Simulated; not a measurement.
# Pb2Ge2S8Li4, r2SCAN: a self-consistent calculation at fixed positions

Program: an electronic-structure code (development build), plane waves with its own PAW datasets. The cell is a slab in vacuum. It was generated, and needn't be a real material.

## Input

Lengths are in Å, energies in eV and positions fractional. Keys for the starting density, mixing and convergence are left out.

```yaml
crystal:
  lattice:
    - [6.011006, 0.0, 0.0]
    - [-1.236374, 6.233383, 0.0]
    - [0.0, 0.0, 16.25383]
  atoms:
    - { symbol: Pb, position: [0.893056, 0.906187, 0.063024] }
    - { symbol: Pb, position: [0.365884, 0.384596, 0.339342] }
    - { symbol: Ge, position: [0.409325, 0.417867, 0.063824] }
    - { symbol: Ge, position: [0.894105, 0.893511, 0.334678] }
    - { symbol: S, position: [0.052564, 0.055598, 0.228234] }
    - { symbol: S, position: [0.508042, 0.553673, 0.514764] }
    - { symbol: S, position: [0.441702, 0.035598, 0.056707] }
    - { symbol: S, position: [0.913339, 0.52893, 0.338215] }
    - { symbol: S, position: [0.526196, 0.563166, 0.164118] }
    - { symbol: S, position: [0.023615, 0.038298, 0.4551] }
    - { symbol: S, position: [0.038454, 0.456798, 0.050512] }
    - { symbol: S, position: [0.513315, 0.923463, 0.339121] }
    - { symbol: Li, position: [0.371046, 0.873248, 0.189267] }
    - { symbol: Li, position: [0.863312, 0.412485, 0.481007] }
    - { symbol: Li, position: [0.891296, 0.398943, 0.199303] }
    - { symbol: Li, position: [0.368961, 0.885297, 0.48402] }
kpoints:
  mp_grid: { grid: [3, 3, 1], shift: [0.0, 0.5, 0.0] }
magnetization:
  spin_polarized: false
scf:
  occupations: { method: cold, width: 0.0906 }
  lower_state_search: "off"
hamiltonian:
  pseudopotentials: { kind: paw }
  xc: r2scan
basis:
  ecutwfc: 500
```

## Result

- Free energy: -40523.9044 eV per cell, -2532.7440 eV per atom (its zero depends on the PAW datasets)
- Energy extrapolated to zero smearing: -40523.9008 eV per cell
- Valence electrons: 116
- k-points at the start of the run: 5
- Spin: not polarised

Electrons near each atom are the smooth valence density's integral over a sphere (radii in Å: Pb 1.40, Ge 1.40, S 1.32, Li 1.40). The spheres may overlap, only waves up to 11 Å⁻¹ are summed, and the values aren't ionic charges.

| Atom | Electrons |
|---|---|
| Pb 1 | 11.74 |
| Pb 2 | 11.75 |
| Ge 3 | 13.29 |
| Ge 4 | 13.24 |
| S 5 | 5.43 |
| S 6 | 5.09 |
| S 7 | 5.20 |
| S 8 | 5.32 |
| S 9 | 5.64 |
| S 10 | 5.29 |
| S 11 | 5.23 |
| S 12 | 5.28 |
| Li 13 | 2.83 |
| Li 14 | 2.49 |
| Li 15 | 2.66 |
| Li 16 | 2.58 |

Long-wave Fourier components of the smooth valence density, as its integral over the cell times exp(-iG·r), in electrons:

| h k l | d, Å | Re | Im |
|---|---|---|---|
| 0 0 1 | 16.254 | 4.30 | -65.7 |
| 0 0 2 | 8.127 | 13.1 | 0.87 |
| 0 1 0 | 6.233 | -0.94 | 2.44 |
| 1 0 0 | 5.896 | -0.19 | -1.97 |
| 0 1 1 | 5.820 | -0.69 | -6.11 |
| 0 1 -1 | 5.820 | -4.44 | -1.07 |
| 1 0 1 | 5.543 | -3.29 | -6.00 |
| 1 0 -1 | 5.543 | -2.86 | 0.17 |
| 0 0 3 | 5.418 | 23.1 | -29.5 |
| 0 1 2 | 4.946 | -6.16 | 4.92 |
| 0 1 -2 | 4.946 | -2.79 | -8.76 |
| 1 0 2 | 4.772 | -7.90 | 6.08 |
| 1 0 -2 | 4.772 | -2.07 | -10.9 |
| 1 -1 0 | 4.772 | 37.8 | 3.54 |

This state isn't known to be the ground state.
